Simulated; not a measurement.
# Zn4P4Yb2Tm, PBE: a self-consistent calculation at fixed positions

Program: an electronic-structure code (development build), plane waves with its own PAW datasets. The cell is a crystal's, with a point defect. It was generated, and needn't be a real material.

## Input

Lengths are in Å, energies in eV and positions fractional. Keys for the starting density, mixing and convergence are left out.

```yaml
crystal:
  lattice:
    - [5.939113, 3.518733, 0.023677]
    - [-2.098445, 3.724397, -0.145398]
    - [0.141294, -0.199033, 7.032521]
  atoms:
    - { symbol: Zn, position: [0.161504, 0.507558, 0.636717] }
    - { symbol: Zn, position: [0.659285, 0.009236, 0.636821] }
    - { symbol: Zn, position: [0.338531, 0.979353, 0.367708] }
    - { symbol: Zn, position: [0.837731, 0.505908, 0.364384] }
    - { symbol: P, position: [0.182119, 0.505662, 0.249292] }
    - { symbol: P, position: [0.666369, 0.993433, 0.257502] }
    - { symbol: P, position: [0.324124, 0.991083, 0.739501] }
    - { symbol: P, position: [0.828151, 0.492991, 0.747998] }
    - { symbol: Yb, position: [0.003977, 0.006248, 0.996856] }
    - { symbol: Yb, position: [0.507839, 0.498615, 0.003393] }
    - { symbol: Tm, position: [0.491936, 0.488989, 0.544413] }
kpoints:
  mp_grid: { grid: [3, 4, 3], shift: [0.0, 0.5, 0.5] }
magnetization:
  spin_polarized: false
scf:
  occupations: { method: methfessel_paxton, width: 0.0114 }
  lower_state_search: "off"
hamiltonian:
  pseudopotentials: { kind: paw }
  xc: pbe
basis:
  ecutwfc: 420
```

## Result

- Free energy: -56804.6161 eV per cell, -5164.0560 eV per atom (its zero depends on the PAW datasets)
- Energy extrapolated to zero smearing: -56804.6161 eV per cell
- Valence electrons: 139
- k-points at the start of the run: 18
- Spin: not polarised

Electrons near each atom are the smooth valence density's integral over a sphere (radii in Å: Zn 1.40, P 1.39, Yb 1.40, Tm 1.40). The spheres may overlap, only waves up to 11 Å⁻¹ are summed, and the values aren't ionic charges.

| Atom | Electrons |
|---|---|
| Zn 1 | 11.53 |
| Zn 2 | 11.60 |
| Zn 3 | 11.52 |
| Zn 4 | 11.29 |
| P 5 | 4.57 |
| P 6 | 4.59 |
| P 7 | 4.71 |
| P 8 | 4.64 |
| Yb 9 | 22.02 |
| Yb 10 | 22.07 |
| Tm 11 | 21.54 |

Long-wave Fourier components of the smooth valence density, as its integral over the cell times exp(-iG·r), in electrons:

| h k l | d, Å | Re | Im |
|---|---|---|---|
| 0 0 1 | 7.020 | -6.09 | 6.06 |
| 1 0 0 | 6.901 | -21.5 | -0.85 |
| 1 0 1 | 4.941 | 19.6 | -2.69 |
| 1 0 -1 | 4.902 | 18.8 | 5.95 |
| 0 1 0 | 4.266 | -18.8 | -0.42 |
| 0 1 -1 | 3.762 | 14.9 | 3.28 |
| 1 1 0 | 3.665 | 31.3 | 0.08 |
| 1 -1 0 | 3.594 | 27.8 | -1.08 |
| 0 1 1 | 3.540 | 18.0 | -4.52 |
| 0 0 2 | 3.510 | 35.9 | -9.32 |
| 2 0 0 | 3.451 | 31.1 | -1.01 |
| 1 1 -1 | 3.325 | 46.0 | -8.15 |
| 1 -1 1 | 3.282 | 17.9 | 3.89 |
| 1 1 1 | 3.178 | 13.6 | 1.09 |

This state isn't known to be the ground state.
